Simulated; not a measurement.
# K2In2Te4, PBE: a self-consistent calculation at fixed positions

Program: an electronic-structure code (development build), plane waves with its own PAW datasets. The cell is strained, with displaced atoms. It was generated, and needn't be a real material.

## Input

Lengths are in Å, energies in eV and positions fractional. Keys for the starting density, mixing and convergence are left out.

```yaml
crystal:
  lattice:
    - [-4.320513, 4.313308, 3.670763]
    - [4.314284, -4.326766, 3.679262]
    - [4.316928, 4.323181, -3.686587]
  atoms:
    - { symbol: K, position: [0.237251, 0.224529, 0.001521] }
    - { symbol: K, position: [0.758732, 0.761763, 0.999867] }
    - { symbol: In, position: [0.741399, 0.241477, 0.481348] }
    - { symbol: In, position: [0.246533, 0.762965, 0.488414] }
    - { symbol: Te, position: [0.189068, 0.332167, 0.515324] }
    - { symbol: Te, position: [0.312173, 0.824804, 0.143983] }
    - { symbol: Te, position: [0.823565, 0.668244, 0.494753] }
    - { symbol: Te, position: [0.688419, 0.172366, 0.858956] }
kpoints:
  mp_grid: { grid: [3, 3, 3], shift: [0.0, 0.0, 0.5] }
magnetization:
  spin_polarized: false
scf:
  occupations: { method: fermi_dirac }
  lower_state_search: "off"
hamiltonian:
  pseudopotentials: { kind: paw }
  xc: pbe
basis:
  ecutwfc: 420
```

## Result

- Free energy: -42196.5058 eV per cell, -5274.5632 eV per atom (its zero depends on the PAW datasets)
- Energy extrapolated to zero smearing: -42196.5055 eV per cell
- Valence electrons: 108
- k-points at the start of the run: 14
- Spin: not polarised

Electrons near each atom are the smooth valence density's integral over a sphere (radii in Å: K 1.40, In 1.40, Te 1.40). The spheres may overlap, only waves up to 11 Å⁻¹ are summed, and the values aren't ionic charges.

| Atom | Electrons |
|---|---|
| K 1 | 7.83 |
| K 2 | 7.83 |
| In 3 | 11.42 |
| In 4 | 11.43 |
| Te 5 | 14.11 |
| Te 6 | 14.17 |
| Te 7 | 14.16 |
| Te 8 | 14.12 |

Long-wave Fourier components of the smooth valence density, as the integral over the cell of the density times exp(-iG·r), in electrons:

| h k l | d, Å | Re | Im |
|---|---|---|---|
| 1 -1 0 | 6.108 | -18.3 | -1.90 |
| 0 0 1 | 6.103 | -17.4 | -1.41 |
| 0 1 -1 | 5.607 | 1.64 | 0.34 |
| 1 0 -1 | 5.601 | 1.39 | 0.26 |
| 0 1 0 | 5.591 | 2.29 | 0.14 |
| 1 0 0 | 5.587 | 1.47 | -0.42 |
| 1 -1 1 | 4.318 | -0.34 | 3.72 |
| 1 -1 -1 | 4.316 | 5.75 | -1.04 |
| 1 1 -1 | 3.675 | 15.3 | 0.70 |
| 0 1 -2 | 3.424 | -26.3 | -1.05 |
| 1 -2 1 | 3.423 | 30.8 | -1.50 |
| 1 0 -2 | 3.421 | 33.0 | 0.57 |
| 1 -2 0 | 3.419 | -32.1 | 0.74 |
| 2 -1 -1 | 3.418 | -31.2 | 1.01 |

This state isn't known to be the ground state.
